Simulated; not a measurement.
# Rb4Mn2Na2O8, LDA: a self-consistent calculation at fixed positions

Program: an electronic-structure code (development build), plane waves with its own PAW datasets. The cell is strained, with displaced atoms. It was generated, and needn't be a real material.

## Input

Lengths are in Å, energies in eV and positions fractional. Keys for the starting density, mixing and convergence are left out.

```yaml
crystal:
  lattice:
    - [5.871671, 0.071784, 0.071124]
    - [0.072686, 6.077758, 0.058055]
    - [-0.210445, 0.073356, 8.015568]
  atoms:
    - { symbol: Rb, position: [0.294825, 0.247824, 0.510453] }
    - { symbol: Rb, position: [0.708431, 0.755481, 0.491029] }
    - { symbol: Rb, position: [0.872068, 0.260017, 0.814217] }
    - { symbol: Rb, position: [0.152663, 0.749226, 0.185066] }
    - { symbol: Mn, position: [0.790298, 0.25189, 0.247119] }
    - { symbol: Mn, position: [0.208241, 0.752687, 0.741822] }
    - { symbol: Na, position: [0.361179, 0.255326, 0.023756] }
    - { symbol: Na, position: [0.631865, 0.754593, 0.970936] }
    - { symbol: O, position: [0.807217, 0.248453, 0.467538] }
    - { symbol: O, position: [0.203143, 0.753948, 0.529259] }
    - { symbol: O, position: [0.057232, 0.250313, 0.179707] }
    - { symbol: O, position: [0.942553, 0.750194, 0.817602] }
    - { symbol: O, position: [0.647688, 0.029667, 0.174228] }
    - { symbol: O, position: [0.351278, 0.521925, 0.818902] }
    - { symbol: O, position: [0.359174, 0.985357, 0.823042] }
    - { symbol: O, position: [0.645982, 0.482815, 0.188031] }
kpoints:
  mp_grid: { grid: [3, 3, 3], shift: [0.0, 0.0, 0.0] }
magnetization:
  spin_polarized: false
scf:
  occupations: { method: tetrahedron }
  lower_state_search: "off"
hamiltonian:
  pseudopotentials: { kind: paw }
  xc: lda
basis:
  ecutwfc: 420
```

## Result

- Free energy: -27746.6681 eV per cell, -1734.1668 eV per atom (its zero depends on the PAW datasets)
- Valence electrons: 132
- k-points at the start of the run: 14
- Spin: not polarised

Electrons near each atom are the smooth valence density's integral over a sphere (radii in Å: Rb 1.40, Mn 1.40, Na 1.40, O 0.95). The spheres may overlap, only waves up to 11 Å⁻¹ are summed, and the values aren't ionic charges.

| Atom | Electrons |
|---|---|
| Rb 1 | 7.46 |
| Rb 2 | 7.46 |
| Rb 3 | 7.45 |
| Rb 4 | 7.45 |
| Mn 5 | 17.18 |
| Mn 6 | 16.90 |
| Na 7 | 8.49 |
| Na 8 | 8.45 |
| O 9 | 5.56 |
| O 10 | 5.61 |
| O 11 | 5.66 |
| O 12 | 5.64 |
| O 13 | 5.61 |
| O 14 | 5.61 |
| O 15 | 5.55 |
| O 16 | 5.63 |

Long-wave Fourier components of the smooth valence density, as its integral over the cell times exp(-iG·r), in electrons:

| h k l | d, Å | Re | Im |
|---|---|---|---|
| 0 0 1 | 8.017 | 10.1 | 0.26 |
| 0 1 0 | 6.076 | 0.10 | -0.38 |
| 1 0 0 | 5.870 | 1.67 | -0.89 |
| 0 1 1 | 4.886 | -30.1 | -0.75 |
| 0 1 -1 | 4.799 | 29.7 | -1.47 |
| 1 0 -1 | 4.769 | -36.8 | -0.14 |
| 1 0 1 | 4.704 | 19.8 | 0.71 |
| 1 1 0 | 4.274 | 17.7 | -0.92 |
| 1 -1 0 | 4.171 | -18.4 | 0.80 |
| 0 0 2 | 4.008 | -16.3 | -0.97 |
| 1 1 1 | 3.776 | -14.2 | -1.50 |
| 1 1 -1 | 3.768 | -2.10 | 1.59 |
| 1 -1 -1 | 3.736 | 1.16 | 0.39 |
| 1 -1 1 | 3.665 | 13.4 | 1.47 |

This state isn't known to be the ground state.
